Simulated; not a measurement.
# Cs2NaAlF6, Hartree-Fock: a self-consistent calculation at fixed positions

Program: an electronic-structure code (development build), plane waves with its own PAW datasets. The cell is a known structure type with other elements put in, at an estimated volume. It was generated, and needn't be a real material.

## Input

Lengths are in Å, energies in eV and positions fractional. Keys for the starting density, mixing and convergence are left out.

```yaml
crystal:
  lattice:
    - [0.0, 4.165108, 4.165108]
    - [4.165108, 0.0, 4.165108]
    - [4.165108, 4.165108, 0.0]
  atoms:
    - { symbol: Cs, position: [0.25, 0.25, 0.25] }
    - { symbol: Cs, position: [0.75, 0.75, 0.75] }
    - { symbol: Na, position: [0.5, 0.5, 0.5] }
    - { symbol: Al, position: [0.0, 0.0, 0.0] }
    - { symbol: F, position: [0.7775, 0.2225, 0.2225] }
    - { symbol: F, position: [0.2225, 0.7775, 0.2225] }
    - { symbol: F, position: [0.2225, 0.7775, 0.7775] }
    - { symbol: F, position: [0.7775, 0.2225, 0.7775] }
    - { symbol: F, position: [0.2225, 0.2225, 0.7775] }
    - { symbol: F, position: [0.7775, 0.7775, 0.2225] }
kpoints:
  mp_grid: { grid: [2, 2, 2], shift: [0, 0, 0] }
magnetization:
  spin_polarized: false
scf:
  occupations: { method: fermi_dirac }
hamiltonian:
  pseudopotentials: { kind: paw }
  xc: hf
basis:
  ecutwfc: 420
```

## Result

The hybrid ran on the mesh above. Its free energy and density were then corrected to a 4×4×4 mesh, by adding the change that a PBE run showed between the two meshes.

- Free energy: -18028.9153 eV per cell, -1802.8915 eV per atom (its zero depends on the PAW datasets)
- Valence electrons: 72
- k-points at the start of the run: 3
- Spin: not polarised

Electrons near each atom are the smooth valence density's integral over a sphere (radii in Å: Cs 1.40, Na 1.40, Al 1.40, F 0.96). The spheres may overlap, only waves up to 11 Å⁻¹ are summed, and the values aren't ionic charges.

| Atom | Electrons |
|---|---|
| Cs 1 | 6.74 |
| Cs 2 | 6.74 |
| Na 3 | 8.35 |
| Al 4 | 3.95 |
| F 5 | 6.88 |
| F 6 | 6.88 |
| F 7 | 6.88 |
| F 8 | 6.88 |
| F 9 | 6.88 |
| F 10 | 6.88 |

Long-wave Fourier components of the smooth valence density, as its integral over the cell times exp(-iG·r), in electrons:

| h k l | d, Å | Re | Im |
|---|---|---|---|
| 0 0 1 | 4.809 | 0.31 | 0.00 |
| 0 1 0 | 4.809 | 0.31 | 0.00 |
| 1 0 0 | 4.809 | 0.31 | 0.00 |
| 1 1 1 | 4.809 | 0.31 | 0.00 |
| 0 1 1 | 4.165 | 11.9 | 0.00 |
| 1 0 1 | 4.165 | 11.9 | 0.00 |
| 1 1 0 | 4.165 | 11.9 | 0.00 |
| 0 1 -1 | 2.945 | 2.89 | 0.00 |
| 1 0 -1 | 2.945 | 2.89 | 0.00 |
| 1 1 2 | 2.945 | 2.89 | 0.00 |
| 1 2 1 | 2.945 | 2.89 | 0.00 |
| 1 -1 0 | 2.945 | 2.89 | 0.00 |
| 2 1 1 | 2.945 | 2.89 | 0.00 |
| 1 1 -1 | 2.512 | -7.60 | 0.00 |

This state isn't known to be the ground state.
